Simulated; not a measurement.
# Cu2PrO4, PBE: a self-consistent calculation at fixed positions

Program: an electronic-structure code (development build), plane waves with its own PAW datasets. The cell is a crystal's, with a point defect. It was generated, and needn't be a real material.

## Input

Lengths are in Å, energies in eV and positions fractional. Keys for the starting density, mixing and convergence are left out.

```yaml
crystal:
  lattice:
    - [5.460155, 3.156391, -0.002168]
    - [-1.820594, 3.157331, -0.014713]
    - [1.82958, 1.031824, 5.527717]
  atoms:
    - { symbol: Cu, position: [0.976882, 0.000992, 0.999398] }
    - { symbol: Cu, position: [0.494598, 0.492026, 0.978985] }
    - { symbol: Pr, position: [0.500561, 0.033358, 0.499814] }
    - { symbol: O, position: [0.392603, 0.515198, 0.340574] }
    - { symbol: O, position: [0.901647, 0.009207, 0.323727] }
    - { symbol: O, position: [0.111953, 0.019596, 0.676491] }
    - { symbol: O, position: [0.588994, 0.534583, 0.685468] }
kpoints:
  mp_grid: { grid: [3, 5, 3], shift: [0.0, 0.0, 0.5] }
magnetization:
  spin_polarized: false
scf:
  occupations: { method: fermi_dirac }
  lower_state_search: "off"
hamiltonian:
  pseudopotentials: { kind: paw }
  xc: pbe
basis:
  ecutwfc: 420
```

## Result

- Free energy: -22452.6512 eV per cell, -3207.5216 eV per atom (its zero depends on the PAW datasets)
- Energy extrapolated to zero smearing: -22452.5187 eV per cell
- Valence electrons: 75
- k-points at the start of the run: 23
- Spin: not polarised

Electrons near each atom are the smooth valence density's integral over a sphere (radii in Å: Cu 1.40, Pr 1.40, O 0.95). The spheres may overlap, only waves up to 11 Å⁻¹ are summed, and the values aren't ionic charges.

| Atom | Electrons |
|---|---|
| Cu 1 | 19.00 |
| Cu 2 | 19.25 |
| Pr 3 | 10.51 |
| O 4 | 5.58 |
| O 5 | 5.46 |
| O 6 | 5.48 |
| O 7 | 5.76 |

Long-wave Fourier components of the smooth valence density, as its integral over the cell times exp(-iG·r), in electrons:

| h k l | d, Å | Re | Im |
|---|---|---|---|
| 1 0 0 | 5.896 | -10.3 | 1.05 |
| 0 0 1 | 5.528 | 14.4 | 2.75 |
| 1 0 1 | 5.018 | 9.78 | -0.37 |
| 0 1 0 | 3.644 | 6.77 | -1.68 |
| 1 0 -1 | 3.466 | 6.38 | 5.23 |
| 1 1 0 | 3.106 | 37.4 | 2.86 |
| 2 0 1 | 3.098 | 35.5 | 6.81 |
| 1 -1 0 | 3.095 | 38.3 | 2.77 |
| 0 1 -1 | 3.054 | -5.04 | 2.28 |
| 0 1 1 | 3.032 | -5.34 | -2.06 |
| 1 -1 1 | 2.955 | 35.8 | 5.15 |
| 2 0 0 | 2.948 | 38.5 | 5.17 |
| 1 1 1 | 2.943 | 37.1 | 3.41 |
| 1 0 2 | 2.935 | -5.15 | -2.55 |

This state isn't known to be the ground state.
